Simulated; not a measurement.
# Ba2Cr2F8, r2SCAN: a self-consistent calculation at fixed positions

Program: an electronic-structure code (development build), plane waves with its own PAW datasets. The cell is a known structure type with other elements put in, at an estimated volume. It was generated, and needn't be a real material.

## Input

Lengths are in Å, energies in eV and positions fractional. Keys for the starting density, mixing and convergence are left out.

```yaml
crystal:
  lattice:
    - [4.09757887, 0.0, 0.0]
    - [2.04878944, -7.09778297, 0.0]
    - [0.0, 0.0, -5.70456914]
  atoms:
    - { symbol: Ba, position: [0.85232, 0.29536, 0.53862] }
    - { symbol: Ba, position: [0.14768, 0.70464, 0.03862] }
    - { symbol: Cr, position: [0.41301, 0.17398, 0.0] }
    - { symbol: Cr, position: [0.58699, 0.82602, 0.5] }
    - { symbol: F, position: [0.302, 0.396, 0.8003] }
    - { symbol: F, position: [0.698, 0.604, 0.3003] }
    - { symbol: F, position: [0.3331, 0.3338, 0.2708] }
    - { symbol: F, position: [0.6669, 0.6662, 0.7708] }
    - { symbol: F, position: [0.4709, 0.0582, 0.6744] }
    - { symbol: F, position: [0.5291, 0.9418, 0.1744] }
    - { symbol: F, position: [0.9225, 0.155, 0.9874] }
    - { symbol: F, position: [0.0775, 0.845, 0.4874] }
kpoints:
  mp_grid: { grid: [5, 3, 3], shift: [0.0, 0.5, 0.0] }
magnetization:
  spin_polarized: false
scf:
  occupations: { method: cold, width: 0.0354 }
  lower_state_search: "off"
hamiltonian:
  pseudopotentials: { kind: paw }
  xc: r2scan
basis:
  ecutwfc: 500
```

## Result

- Free energy: -25184.4258 eV per cell, -2098.7021 eV per atom (its zero depends on the PAW datasets)
- Energy extrapolated to zero smearing: -25184.4256 eV per cell
- Valence electrons: 104
- k-points at the start of the run: 16
- Spin: not polarised

Electrons near each atom are the smooth valence density's integral over a sphere (radii in Å: Ba 1.40, Cr 1.40, F 0.96). The spheres may overlap, only waves up to 11 Å⁻¹ are summed, and the values aren't ionic charges.

| Atom | Electrons |
|---|---|
| Ba 1 | 7.38 |
| Ba 2 | 7.38 |
| Cr 3 | 13.99 |
| Cr 4 | 13.99 |
| F 5 | 6.80 |
| F 6 | 6.80 |
| F 7 | 6.79 |
| F 8 | 6.79 |
| F 9 | 6.80 |
| F 10 | 6.80 |
| F 11 | 6.76 |
| F 12 | 6.76 |

Long-wave Fourier components of the smooth valence density, as its integral over the cell times exp(-iG·r), in electrons:

| h k l | d, Å | Re | Im |
|---|---|---|---|
| 0 1 0 | 7.098 | 9.95 | 0.00 |
| 0 1 1 | 4.447 | 4.01 | -18.6 |
| 0 1 -1 | 4.447 | -4.01 | -18.6 |
| 1 0 0 | 3.937 | -23.6 | 0.00 |
| 1 1 0 | 3.937 | -23.6 | 0.00 |
| 0 2 0 | 3.549 | -17.8 | 0.00 |
| 1 0 1 | 3.240 | 0.38 | -12.1 |
| 1 0 -1 | 3.240 | -0.38 | -12.1 |
| 1 1 1 | 3.240 | -0.38 | 12.1 |
| 1 1 -1 | 3.240 | 0.38 | 12.1 |
| 1 2 0 | 3.098 | 6.75 | 0.00 |
| 1 -1 0 | 3.098 | 6.75 | 0.00 |
| 0 2 1 | 3.013 | 5.88 | -23.9 |
| 0 2 -1 | 3.013 | -5.88 | -23.9 |

This state isn't known to be the ground state.
